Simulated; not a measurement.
# FSr2O6Co, a composed functional: a self-consistent calculation at fixed positions

Program: an electronic-structure code (development build), plane waves with its own PAW datasets. The cell is disordered. It was generated, and needn't be a real material.

## Input

Lengths are in Å, energies in eV and positions fractional. Keys for the starting density, mixing and convergence are left out.

```yaml
crystal:
  lattice:
    - [5.733312, -0.371149, -0.223668]
    - [1.882141, 4.543693, 0.055568]
    - [0.782089, -0.508629, 4.893892]
  atoms:
    - { symbol: F, position: [0.3838, 0.648343, 0.378924] }
    - { symbol: Sr, position: [0.629228, 0.056982, 0.98113] }
    - { symbol: Sr, position: [0.016502, 0.418895, 0.149237] }
    - { symbol: O, position: [0.902813, 0.230884, 0.614758] }
    - { symbol: O, position: [0.589389, 0.325865, 0.486783] }
    - { symbol: O, position: [0.511129, 0.864951, 0.540636] }
    - { symbol: O, position: [0.968338, 0.908319, 0.407956] }
    - { symbol: O, position: [0.536064, 0.588142, 0.850207] }
    - { symbol: O, position: [0.796407, 0.611307, 0.635755] }
    - { symbol: Co, position: [0.172205, 0.826905, 0.756011] }
kpoints:
  mp_grid: { grid: [4, 4, 4], shift: [0.5, 0.0, 0.5] }
magnetization:
  spin_polarized: false
scf:
  occupations: { method: fermi_dirac, width: 0.0483 }
  lower_state_search: "off"
hamiltonian:
  pseudopotentials: { kind: paw }
  xc: { exchange: r2scan, correlation: pbe }
basis:
  ecutwfc: 500
```

## Result

- Free energy: -16439.8786 eV per cell, -1643.9879 eV per atom (its zero depends on the PAW datasets)
- Energy extrapolated to zero smearing: -16439.8465 eV per cell
- Valence electrons: 80
- k-points at the start of the run: 32
- Spin: not polarised

Electrons near each atom are the smooth valence density's integral over a sphere (radii in Å: F 0.96, Sr 1.40, O 0.95, Co 1.39). The spheres may overlap, only waves up to 11 Å⁻¹ are summed, and the values aren't ionic charges.

| Atom | Electrons |
|---|---|
| F 1 | 6.66 |
| Sr 2 | 8.05 |
| Sr 3 | 7.98 |
| O 4 | 5.46 |
| O 5 | 5.36 |
| O 6 | 5.44 |
| O 7 | 5.48 |
| O 8 | 5.51 |
| O 9 | 5.43 |
| Co 10 | 16.29 |

Long-wave Fourier components of the smooth valence density, as its integral over the cell times exp(-iG·r), in electrons:

| h k l | d, Å | Re | Im |
|---|---|---|---|
| 1 0 0 | 5.391 | 0.52 | 0.87 |
| 0 0 1 | 4.932 | -12.4 | 15.5 |
| 0 1 0 | 4.647 | 1.33 | 15.6 |
| 1 1 0 | 4.279 | 19.5 | -5.32 |
| 1 0 1 | 3.922 | 3.82 | -1.44 |
| 0 1 -1 | 3.502 | 11.7 | -10.8 |
| 1 0 -1 | 3.409 | -2.04 | -2.95 |
| 1 1 1 | 3.313 | -2.84 | 16.1 |
| 0 1 1 | 3.274 | -10.9 | 1.49 |
| 1 1 -1 | 3.157 | -15.4 | -6.82 |
| 1 -1 0 | 3.059 | -10.9 | -1.62 |
| 1 -1 1 | 2.757 | 9.20 | -1.66 |
| 2 1 0 | 2.755 | -0.17 | -13.5 |
| 2 0 0 | 2.696 | 9.18 | -8.32 |

This state isn't known to be the ground state.
